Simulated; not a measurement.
# F6CsCl, a composed functional: a self-consistent calculation at fixed positions

Program: an electronic-structure code (development build), plane waves with its own PAW datasets. The cell is a known structure type with other elements put in, then strained and with its atoms displaced. It was generated, and needn't be a real material.

## Input

Lengths are in Å, energies in eV and positions fractional. Keys for the starting density, mixing and convergence are left out.

```yaml
crystal:
  lattice:
    - [5.174208, 0.043475, 0.001857]
    - [-0.542628, 5.158339, -0.027632]
    - [-0.589508, -0.691343, 5.183466]
  atoms:
    - { symbol: F, position: [0.08122, 0.805311, 0.704016] }
    - { symbol: F, position: [0.752655, 0.15846, 0.819813] }
    - { symbol: F, position: [0.768426, 0.666367, 0.108284] }
    - { symbol: F, position: [0.901317, 0.237227, 0.282197] }
    - { symbol: F, position: [0.348822, 0.896558, 0.213359] }
    - { symbol: F, position: [0.185966, 0.328827, 0.925682] }
    - { symbol: Cs, position: [0.468797, 0.482195, 0.511542] }
    - { symbol: Cl, position: [0.009353, 0.977885, 0.954057] }
kpoints:
  mp_grid: { grid: [2, 2, 2], shift: [0, 0, 0] }
magnetization:
  spin_polarized: false
scf:
  occupations: { method: fermi_dirac, width: 0.0105 }
hamiltonian:
  pseudopotentials: { kind: paw }
  xc: { preset: r2scan0, exx: 0.349 }
basis:
  ecutwfc: 500
```

## Result

The hybrid ran on the mesh above. Its free energy and density were then corrected to a 4×4×4 mesh, by adding the change that an r2SCAN run showed between the two meshes.

- Free energy: -11610.8399 eV per cell, -1451.3550 eV per atom (its zero depends on the PAW datasets)
- Valence electrons: 58
- k-points at the start of the run: 8
- Spin: not polarised

Electrons near each atom are the smooth valence density's integral over a sphere (radii in Å: F 0.96, Cs 1.40, Cl 1.28). The spheres may overlap, only waves up to 11 Å⁻¹ are summed, and the values aren't ionic charges.

| Atom | Electrons |
|---|---|
| F 1 | 6.75 |
| F 2 | 6.60 |
| F 3 | 6.53 |
| F 4 | 6.62 |
| F 5 | 6.58 |
| F 6 | 6.56 |
| Cs 7 | 6.68 |
| Cl 8 | 6.37 |

Long-wave Fourier components of the smooth valence density, as its integral over the cell times exp(-iG·r), in electrons:

| h k l | d, Å | Re | Im |
|---|---|---|---|
| 0 0 1 | 5.180 | 10.8 | -0.43 |
| 0 1 0 | 5.114 | 4.02 | -2.11 |
| 1 0 0 | 5.109 | 9.57 | 0.95 |
| 0 1 -1 | 3.917 | 2.75 | -2.24 |
| 1 0 -1 | 3.892 | 5.16 | -3.02 |
| 1 -1 0 | 3.835 | 1.96 | 1.70 |
| 1 1 0 | 3.428 | 9.06 | -3.95 |
| 1 0 1 | 3.428 | 8.75 | 6.45 |
| 0 1 1 | 3.414 | 6.34 | -0.39 |
| 1 1 -1 | 3.123 | 8.45 | -8.49 |
| 1 -1 1 | 3.094 | 5.44 | 4.75 |
| 1 -1 -1 | 3.071 | 2.30 | -1.05 |
| 1 1 1 | 2.652 | -23.6 | 3.74 |
| 0 0 2 | 2.590 | -8.32 | 0.86 |

This state isn't known to be the ground state.
